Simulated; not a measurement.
# Nb4B8Co4, a composed functional: a self-consistent calculation at fixed positions

Program: an electronic-structure code (development build), plane waves with its own PAW datasets. The cell matches entry 1510988 of the Crystallography Open Database, at 1.033 times its volume per atom.

## Input

Lengths are in Å, energies in eV and positions fractional. Keys for the starting density, mixing and convergence are left out.

```yaml
crystal:
  lattice:
    - [6.122787, 0.0, 0.0]
    - [0.0, 3.160963, 0.0]
    - [0.0, 0.0, 8.304225]
  atoms:
    - { symbol: Nb, position: [0.135, 0.25, 0.13] }
    - { symbol: Nb, position: [0.365, 0.75, 0.63] }
    - { symbol: Nb, position: [0.635, 0.25, 0.37] }
    - { symbol: Nb, position: [0.865, 0.75, 0.87] }
    - { symbol: B, position: [0.17, 0.25, 0.808] }
    - { symbol: B, position: [0.33, 0.75, 0.308] }
    - { symbol: B, position: [0.67, 0.25, 0.692] }
    - { symbol: B, position: [0.83, 0.75, 0.192] }
    - { symbol: B, position: [0.242, 0.25, 0.404] }
    - { symbol: B, position: [0.258, 0.75, 0.904] }
    - { symbol: B, position: [0.742, 0.25, 0.096] }
    - { symbol: B, position: [0.758, 0.75, 0.596] }
    - { symbol: Co, position: [0.995, 0.25, 0.62] }
    - { symbol: Co, position: [0.505, 0.75, 0.12] }
    - { symbol: Co, position: [0.495, 0.25, 0.88] }
    - { symbol: Co, position: [0.005, 0.75, 0.38] }
kpoints:
  mp_grid: { grid: [3, 6, 2], shift: [0.0, 0.0, 0.5] }
magnetization:
  spin_polarized: false
scf:
  occupations: { method: fermi_dirac }
  lower_state_search: "off"
hamiltonian:
  pseudopotentials: { kind: paw }
  xc: { exchange: rpw86, correlation: pbe }
basis:
  ecutwfc: 420
```

## Result

- Free energy: -40254.8924 eV per cell, -2515.9308 eV per atom (its zero depends on the PAW datasets)
- Energy extrapolated to zero smearing: -40254.7097 eV per cell
- Valence electrons: 144
- k-points at the start of the run: 8
- Spin: not polarised

Electrons near each atom are the smooth valence density's integral over a sphere (radii in Å: Nb 1.40, B 1.15, Co 1.39). The spheres may overlap, only waves up to 11 Å⁻¹ are summed, and the values aren't ionic charges.

| Atom | Electrons |
|---|---|
| Nb 1 | 11.47 |
| Nb 2 | 11.47 |
| Nb 3 | 11.47 |
| Nb 4 | 11.47 |
| B 5 | 3.34 |
| B 6 | 3.34 |
| B 7 | 3.34 |
| B 8 | 3.34 |
| B 9 | 3.15 |
| B 10 | 3.15 |
| B 11 | 3.15 |
| B 12 | 3.15 |
| Co 13 | 17.52 |
| Co 14 | 17.52 |
| Co 15 | 17.52 |
| Co 16 | 17.52 |

Long-wave Fourier components of the smooth valence density, as its integral over the cell times exp(-iG·r), in electrons:

| h k l | d, Å | Re | Im |
|---|---|---|---|
| 1 0 1 | 4.928 | -24.7 | 0.00 |
| 1 0 -1 | 4.928 | -24.7 | 0.00 |
| 0 0 2 | 4.152 | -1.93 | 0.00 |
| 1 0 2 | 3.437 | -11.4 | 0.00 |
| 1 0 -2 | 3.437 | 11.4 | 0.00 |
| 2 0 0 | 3.061 | 38.7 | 0.00 |
| 0 1 1 | 2.954 | 17.1 | 0.00 |
| 0 1 -1 | 2.954 | -17.1 | 0.00 |
| 2 0 1 | 2.872 | -16.8 | 0.00 |
| 2 0 -1 | 2.872 | 16.8 | 0.00 |
| 1 1 1 | 2.661 | -10.6 | 0.00 |
| 1 1 -1 | 2.661 | -10.6 | 0.00 |
| 1 -1 1 | 2.661 | 10.6 | 0.00 |
| 1 -1 -1 | 2.661 | 10.6 | 0.00 |

This state isn't known to be the ground state.
